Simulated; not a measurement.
# Br4Li4Ge4, PBE with spin-orbit coupling: a self-consistent calculation at fixed positions

Program: an electronic-structure code (development build), plane waves with its own PAW datasets. The cell is a known structure type with other elements put in, at an estimated volume. It was generated, and needn't be a real material.

## Input

Lengths are in Å, energies in eV and positions fractional. Keys for the starting density, mixing and convergence are left out.

```yaml
crystal:
  lattice:
    - [7.587946, 0.0, 0.0]
    - [0.0, 4.543466, 0.0]
    - [0.0, 0.0, 7.975758]
  atoms:
    - { symbol: Br, position: [0.0034, 0.25, 0.2909] }
    - { symbol: Br, position: [0.4966, 0.75, 0.7909] }
    - { symbol: Br, position: [0.5034, 0.25, 0.2091] }
    - { symbol: Br, position: [0.9966, 0.75, 0.7091] }
    - { symbol: Li, position: [0.339, 0.75, 0.4243] }
    - { symbol: Li, position: [0.161, 0.25, 0.9243] }
    - { symbol: Li, position: [0.839, 0.75, 0.0757] }
    - { symbol: Li, position: [0.661, 0.25, 0.5757] }
    - { symbol: Ge, position: [0.2752, 0.25, 0.5927] }
    - { symbol: Ge, position: [0.2248, 0.75, 0.0927] }
    - { symbol: Ge, position: [0.7752, 0.25, 0.9073] }
    - { symbol: Ge, position: [0.7248, 0.75, 0.4073] }
kpoints:
  mp_grid: { grid: [3, 4, 3], shift: [0.5, 0.0, 0.0] }
magnetization:
  noncollinear: true
  spin_orbit: true
scf:
  occupations: { method: fermi_dirac }
hamiltonian:
  pseudopotentials: { kind: paw_fr }
  xc: pbe
basis:
  ecutwfc: 420
```

## Result

- Free energy: -29132.2820 eV per cell, -2427.6902 eV per atom (its zero depends on the PAW datasets)
- Energy extrapolated to zero smearing: -29132.0908 eV per cell
- Valence electrons: 96
- k-points at the start of the run: 12
- Spin: spinor wavefunctions, with every site's spin moment under 0.01 μB

Electrons near each atom are the smooth valence density's integral over a sphere (radii in Å: Br 1.40, Li 1.40, Ge 1.40). The spheres may overlap, only waves up to 11 Å⁻¹ are summed, and the values aren't ionic charges.

| Atom | Electrons |
|---|---|
| Br 1 | 5.95 |
| Br 2 | 5.95 |
| Br 3 | 5.95 |
| Br 4 | 5.95 |
| Li 5 | 2.58 |
| Li 6 | 2.58 |
| Li 7 | 2.58 |
| Li 8 | 2.58 |
| Ge 9 | 12.47 |
| Ge 10 | 12.47 |
| Ge 11 | 12.47 |
| Ge 12 | 12.47 |

Long-wave Fourier components of the smooth valence density, as its integral over the cell times exp(-iG·r), in electrons:

| h k l | d, Å | Re | Im |
|---|---|---|---|
| 1 0 1 | 5.497 | 5.56 | 0.00 |
| 1 0 -1 | 5.497 | 5.56 | 0.00 |
| 0 0 2 | 3.988 | 7.52 | 0.00 |
| 0 1 1 | 3.948 | 11.7 | 0.00 |
| 0 1 -1 | 3.948 | -11.7 | 0.00 |
| 2 0 0 | 3.794 | -28.6 | 0.00 |
| 1 0 2 | 3.530 | -32.2 | 0.00 |
| 1 0 -2 | 3.530 | 32.2 | 0.00 |
| 1 1 1 | 3.502 | 28.5 | 0.00 |
| 1 1 -1 | 3.502 | 28.5 | 0.00 |
| 1 -1 1 | 3.502 | -28.5 | 0.00 |
| 1 -1 -1 | 3.502 | -28.5 | 0.00 |
| 2 0 1 | 3.426 | -4.32 | 0.00 |
| 2 0 -1 | 3.426 | 4.32 | 0.00 |

This state isn't known to be the ground state.
